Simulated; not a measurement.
# B2Ru3Er, RPBE +U with spin-orbit coupling: a self-consistent calculation at fixed positions

Program: an electronic-structure code (development build), plane waves with its own PAW datasets. The cell is strained, with displaced atoms. It was generated, and needn't be a real material.

## Input

Lengths are in Å, energies in eV and positions fractional. Keys for the starting density, mixing and convergence are left out.

```yaml
crystal:
  lattice:
    - [2.686199, 4.649803, 0.000809]
    - [-2.68905, 4.651449, 0.001241]
    - [-0.000238, 0.000653, 2.964645]
  atoms:
    - { symbol: B, position: [0.320997, 0.359775, 0.960145] }
    - { symbol: B, position: [0.649157, 0.637048, 0.963233] }
    - { symbol: Ru, position: [0.530427, 0.491041, 0.437841] }
    - { symbol: Ru, position: [0.478679, 0.971844, 0.460871] }
    - { symbol: Ru, position: [0.960747, 0.525548, 0.533196] }
    - { symbol: Er, position: [0.000918, 0.969699, 0.057783] }
kpoints:
  mp_grid: { grid: [4, 4, 6], shift: [0.0, 0.5, 0.5] }
magnetization:
  noncollinear: true
  spin_orbit: true
scf:
  occupations: { method: methfessel_paxton, width: 0.1624 }
hamiltonian:
  pseudopotentials: { kind: paw_fr }
  xc: rpbe
  hubbard:
    projectors: all-electron-ortho-atomic
    sites: [{ species: Ru, l: d, u: 6.45, j: 0.78 }]
basis:
  ecutwfc: 420
```

## Result

- Free energy: -30072.1279 eV per cell, -5012.0213 eV per atom (its zero depends on the PAW datasets)
- Energy extrapolated to zero smearing: -30072.1101 eV per cell
- Valence electrons: 76
- k-points at the start of the run: 48
- Spin: spinor wavefunctions, with every site's spin moment under 0.01 μB

Electrons near each atom are the smooth valence density's integral over a sphere (radii in Å: B 1.15, Ru 1.40, Er 1.40). The spheres may overlap, only waves up to 11 Å⁻¹ are summed, and the values aren't ionic charges.

| Atom | Electrons |
|---|---|
| B 1 | 2.94 |
| B 2 | 3.89 |
| Ru 3 | 16.21 |
| Ru 4 | 15.72 |
| Ru 5 | 15.94 |
| Er 6 | 20.12 |

Eigenvalues of the Hubbard occupation matrices (spin and orbital together):

- Ru 3 4d: 0.62 0.62 0.69 0.69 0.75 0.75 0.81 0.81 0.85 0.85
- Ru 4 4d: 0.61 0.61 0.66 0.66 0.76 0.76 0.80 0.80 0.89 0.89
- Ru 5 4d: 0.61 0.61 0.67 0.67 0.75 0.75 0.81 0.81 0.88 0.88

Long-wave Fourier components of the smooth valence density, as its integral over the cell times exp(-iG·r), in electrons:

| h k l | d, Å | Re | Im |
|---|---|---|---|
| 0 1 0 | 4.655 | 2.03 | 7.05 |
| 1 0 0 | 4.653 | 2.89 | 3.60 |
| 1 1 0 | 4.651 | 3.97 | -3.66 |
| 0 0 1 | 2.965 | -11.6 | -8.50 |
| 1 -1 0 | 2.688 | 6.92 | -7.65 |
| 1 2 0 | 2.686 | 6.66 | 1.13 |
| 2 1 0 | 2.685 | 6.53 | 6.51 |
| 0 1 1 | 2.501 | 18.7 | -5.23 |
| 1 1 1 | 2.500 | 18.9 | -1.35 |
| 1 0 1 | 2.500 | 18.2 | -0.56 |
| 0 1 -1 | 2.500 | 17.2 | 5.29 |
| 1 0 -1 | 2.500 | 18.4 | -4.26 |
| 1 1 -1 | 2.499 | 19.0 | 13.6 |
| 0 2 0 | 2.328 | 31.8 | 5.41 |

A later search on this cell and these settings reached a lower state, so the state above isn't the ground state. An open f shell has many self-consistent states, and a run often ends in a higher one.
